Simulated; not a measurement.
# K6P4Ga2, PBE: a self-consistent calculation at fixed positions

Program: an electronic-structure code (development build), plane waves with its own PAW datasets. The cell is a known structure type with other elements put in, then strained and with its atoms displaced. It was generated, and needn't be a real material.

## Input

Lengths are in Å, energies in eV and positions fractional. Keys for the starting density, mixing and convergence are left out.

```yaml
crystal:
  lattice:
    - [-0.012006, -0.00744, 6.758174]
    - [6.779805, -0.007895, -0.012045]
    - [3.387062, 7.599706, -3.393471]
  atoms:
    - { symbol: K, position: [0.826203, 0.410127, 0.662074] }
    - { symbol: K, position: [0.15346, 0.609118, 0.335213] }
    - { symbol: K, position: [0.69493, 0.056243, 0.353216] }
    - { symbol: K, position: [0.337953, 0.942392, 0.685176] }
    - { symbol: P, position: [0.593276, 0.639921, 0.184605] }
    - { symbol: P, position: [0.39319, 0.41063, 0.826627] }
    - { symbol: P, position: [0.916787, 0.793895, 0.825218] }
    - { symbol: P, position: [0.112929, 0.191981, 0.213045] }
    - { symbol: K, position: [0.278808, 0.008291, 0.033382] }
    - { symbol: K, position: [0.774916, 0.995881, 0.052725] }
    - { symbol: Ga, position: [0.777953, 0.464765, 0.022942] }
    - { symbol: Ga, position: [0.252908, 0.480522, 0.017429] }
kpoints:
  mp_grid: { grid: [3, 3, 3], shift: [0.0, 0.5, 0.0] }
magnetization:
  spin_polarized: false
scf:
  occupations: { method: fermi_dirac }
  lower_state_search: "off"
hamiltonian:
  pseudopotentials: { kind: paw }
  xc: pbe
basis:
  ecutwfc: 420
```

## Result

- Free energy: -19818.5328 eV per cell, -1651.5444 eV per atom (its zero depends on the PAW datasets)
- Energy extrapolated to zero smearing: -19818.5310 eV per cell
- Valence electrons: 100
- k-points at the start of the run: 14
- Spin: not polarised

Electrons near each atom are the smooth valence density's integral over a sphere (radii in Å: K 1.40, P 1.39, Ga 1.40). The spheres may overlap, only waves up to 11 Å⁻¹ are summed, and the values aren't ionic charges.

| Atom | Electrons |
|---|---|
| K 1 | 7.83 |
| K 2 | 7.82 |
| K 3 | 7.82 |
| K 4 | 7.83 |
| P 5 | 4.34 |
| P 6 | 4.38 |
| P 7 | 4.29 |
| P 8 | 4.46 |
| K 9 | 8.02 |
| K 10 | 8.02 |
| Ga 11 | 11.83 |
| Ga 12 | 11.92 |

Long-wave Fourier components of the smooth valence density, as its integral over the cell times exp(-iG·r), in electrons:

| h k l | d, Å | Re | Im |
|---|---|---|---|
| 0 0 1 | 7.600 | 30.2 | -6.92 |
| 0 1 0 | 6.197 | -9.60 | -2.18 |
| 0 1 1 | 6.186 | -10.9 | -4.48 |
| 1 0 -1 | 6.180 | -1.57 | -0.24 |
| 1 0 0 | 6.170 | 2.90 | 0.13 |
| 1 -1 -1 | 4.795 | -3.74 | 1.13 |
| 1 1 0 | 4.778 | -1.99 | 0.03 |
| 0 1 -1 | 4.063 | -9.96 | -1.48 |
| 1 0 -2 | 4.058 | -1.95 | 0.52 |
| 1 -1 0 | 4.055 | -11.7 | 0.68 |
| 1 -1 -2 | 4.055 | 8.28 | 0.42 |
| 0 1 2 | 4.054 | -12.6 | -4.83 |
| 1 1 -1 | 4.051 | -12.2 | -0.41 |
| 1 0 1 | 4.050 | 1.75 | -4.07 |

This state isn't known to be the ground state.
